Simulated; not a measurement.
# Er2Rh6B4, a composed functional: a self-consistent calculation at fixed positions

Program: an electronic-structure code (development build), plane waves with its own PAW datasets. The cell is strained, with displaced atoms. It was generated, and needn't be a real material.

## Input

Lengths are in Å, energies in eV and positions fractional. Keys for the starting density, mixing and convergence are left out.

```yaml
crystal:
  lattice:
    - [2.643106, 4.74614, -0.133507]
    - [2.464209, -4.642515, 0.098133]
    - [0.076962, 0.15584, -6.47671]
  atoms:
    - { symbol: Er, position: [0.983707, 0.97825, 0.993505] }
    - { symbol: Er, position: [0.022843, 0.029934, 0.514746] }
    - { symbol: Rh, position: [0.509412, 0.497636, 0.257683] }
    - { symbol: Rh, position: [0.517289, 0.532623, 0.762372] }
    - { symbol: Rh, position: [0.514497, 0.011879, 0.248306] }
    - { symbol: Rh, position: [0.503543, 0.997493, 0.756653] }
    - { symbol: Rh, position: [0.980981, 0.463446, 0.252319] }
    - { symbol: Rh, position: [0.975607, 0.489475, 0.75636] }
    - { symbol: B, position: [0.320694, 0.678677, 0.996105] }
    - { symbol: B, position: [0.320301, 0.653021, 0.502808] }
    - { symbol: B, position: [0.659102, 0.338034, 0.992793] }
    - { symbol: B, position: [0.656989, 0.349879, 0.49127] }
kpoints:
  mp_grid: { grid: [4, 4, 3], shift: [0.5, 0.5, 0.5] }
magnetization:
  spin_polarized: false
scf:
  occupations: { method: fermi_dirac }
  lower_state_search: standard
hamiltonian:
  pseudopotentials: { kind: paw }
  xc: { exchange: r2scan, correlation: pbe }
basis:
  ecutwfc: 500
```

## Result

- Free energy: -63310.5126 eV per cell, -5275.8761 eV per atom (its zero depends on the PAW datasets)
- Energy extrapolated to zero smearing: -63310.0987 eV per cell
- Valence electrons: 158
- k-points at the start of the run: 24
- Spin: not polarised

Electrons near each atom are the smooth valence density's integral over a sphere (radii in Å: Er 1.40, Rh 1.40, B 1.15). The spheres may overlap, only waves up to 11 Å⁻¹ are summed, and the values aren't ionic charges.

| Atom | Electrons |
|---|---|
| Er 1 | 20.06 |
| Er 2 | 20.04 |
| Rh 3 | 16.71 |
| Rh 4 | 16.74 |
| Rh 5 | 16.82 |
| Rh 6 | 16.86 |
| Rh 7 | 16.77 |
| Rh 8 | 16.81 |
| B 9 | 3.00 |
| B 10 | 2.88 |
| B 11 | 3.13 |
| B 12 | 3.05 |

Long-wave Fourier components of the smooth valence density, as its integral over the cell times exp(-iG·r), in electrons:

| h k l | d, Å | Re | Im |
|---|---|---|---|
| 0 0 1 | 6.470 | 1.71 | 2.66 |
| 1 -1 0 | 4.688 | 4.13 | 1.13 |
| 1 0 0 | 4.557 | 3.69 | 6.62 |
| 0 1 0 | 4.412 | 3.91 | -2.99 |
| 1 -1 1 | 3.886 | -1.03 | 0.81 |
| 1 0 1 | 3.796 | -0.51 | 6.38 |
| 1 -1 -1 | 3.712 | -0.87 | -3.40 |
| 1 0 -1 | 3.659 | -0.60 | 2.04 |
| 0 1 -1 | 3.658 | 6.27 | 3.41 |
| 0 1 1 | 3.632 | -5.16 | 7.65 |
| 0 0 2 | 3.235 | -31.8 | 3.66 |
| 1 -1 2 | 2.725 | 44.7 | -1.79 |
| 2 -1 0 | 2.712 | 11.8 | -2.25 |
| 1 0 2 | 2.688 | 42.5 | -9.53 |

This state isn't known to be the ground state.
